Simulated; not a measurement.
# TlCr2S2, r2SCAN with spin-orbit coupling: a self-consistent calculation at fixed positions

Program: an electronic-structure code (development build), plane waves with its own PAW datasets. The cell is a known structure type with other elements put in, at an estimated volume. It was generated, and needn't be a real material.

## Input

Lengths are in Å, energies in eV and positions fractional. Keys for the starting density, mixing and convergence are left out.

```yaml
crystal:
  lattice:
    - [0.0, 3.712833, 0.0]
    - [3.712833, 0.0, 0.0]
    - [1.856417, 1.856417, -6.575729]
  atoms:
    - { symbol: Tl, position: [0.0, 0.0, 0.0] }
    - { symbol: Cr, position: [0.75, 0.25, 0.5], spin: 3, spin_axis: [0.26219, 0.26219, -0.92872] }
    - { symbol: Cr, position: [0.25, 0.75, 0.5], spin: -3, spin_axis: [0.26219, 0.26219, -0.92872] }
    - { symbol: S, position: [0.36, 0.36, 0.28] }
    - { symbol: S, position: [0.64, 0.64, 0.72] }
kpoints:
  mp_grid: { grid: [5, 5, 3], shift: [0.0, 0.0, 0.0] }
magnetization:
  noncollinear: true
  spin_orbit: true
scf:
  occupations: { method: fermi_dirac }
hamiltonian:
  pseudopotentials: { kind: paw_fr }
  xc: r2scan
basis:
  ecutwfc: 500
```

## Result

- Free energy: -20002.6906 eV per cell, -4000.5381 eV per atom (its zero depends on the PAW datasets)
- Energy extrapolated to zero smearing: -20002.6528 eV per cell
- Valence electrons: 53
- k-points at the start of the run: 45
- Spin: spinor wavefunctions
- Total spin moment of the cell: about (0.0, 0.0, 0.0) μB

Electrons near each atom are the smooth valence density's integral over a sphere (radii in Å: Tl 1.40, Cr 1.40, S 1.32). The spheres may overlap, only waves up to 11 Å⁻¹ are summed, and the values aren't ionic charges. The spin moments are the program's own, under a smooth weight round each atom that overlaps its neighbours', so an atom can show some of a neighbour's spin and they needn't add up to the total.

| Atom | Electrons | Spin moment (x, y, z), μB |
|---|---|---|
| Tl 1 | 11.20 | 0.00, 0.00, 0.00 |
| Cr 2 | 13.69 | 0.72, 0.72, -2.55 |
| Cr 3 | 13.69 | -0.72, -0.72, 2.55 |
| S 4 | 5.60 | 0.00, 0.00, 0.00 |
| S 5 | 5.60 | 0.00, 0.00, 0.00 |

Long-wave Fourier components of the smooth valence density, as its integral over the cell times exp(-iG·r), in electrons:

| h k l | d, Å | Re | Im |
|---|---|---|---|
| 0 0 1 | 6.576 | -16.2 | 0.00 |
| 0 1 1 | 3.573 | 3.81 | 0.00 |
| 1 0 1 | 3.573 | 3.81 | 0.00 |
| 0 1 0 | 3.573 | 3.81 | 0.00 |
| 1 0 0 | 3.573 | 3.81 | 0.00 |
| 0 0 2 | 3.288 | 21.9 | 0.00 |
| 0 1 2 | 2.833 | 10.6 | 0.00 |
| 1 0 2 | 2.833 | 10.6 | 0.00 |
| 0 1 -1 | 2.833 | 10.6 | 0.00 |
| 1 0 -1 | 2.833 | 10.6 | 0.00 |
| 1 -1 0 | 2.625 | -7.03 | 0.00 |
| 1 1 1 | 2.625 | -7.03 | 0.00 |
| 1 1 2 | 2.438 | 20.8 | 0.00 |
| 1 -1 1 | 2.438 | 20.8 | 0.00 |

This state isn't known to be the ground state.
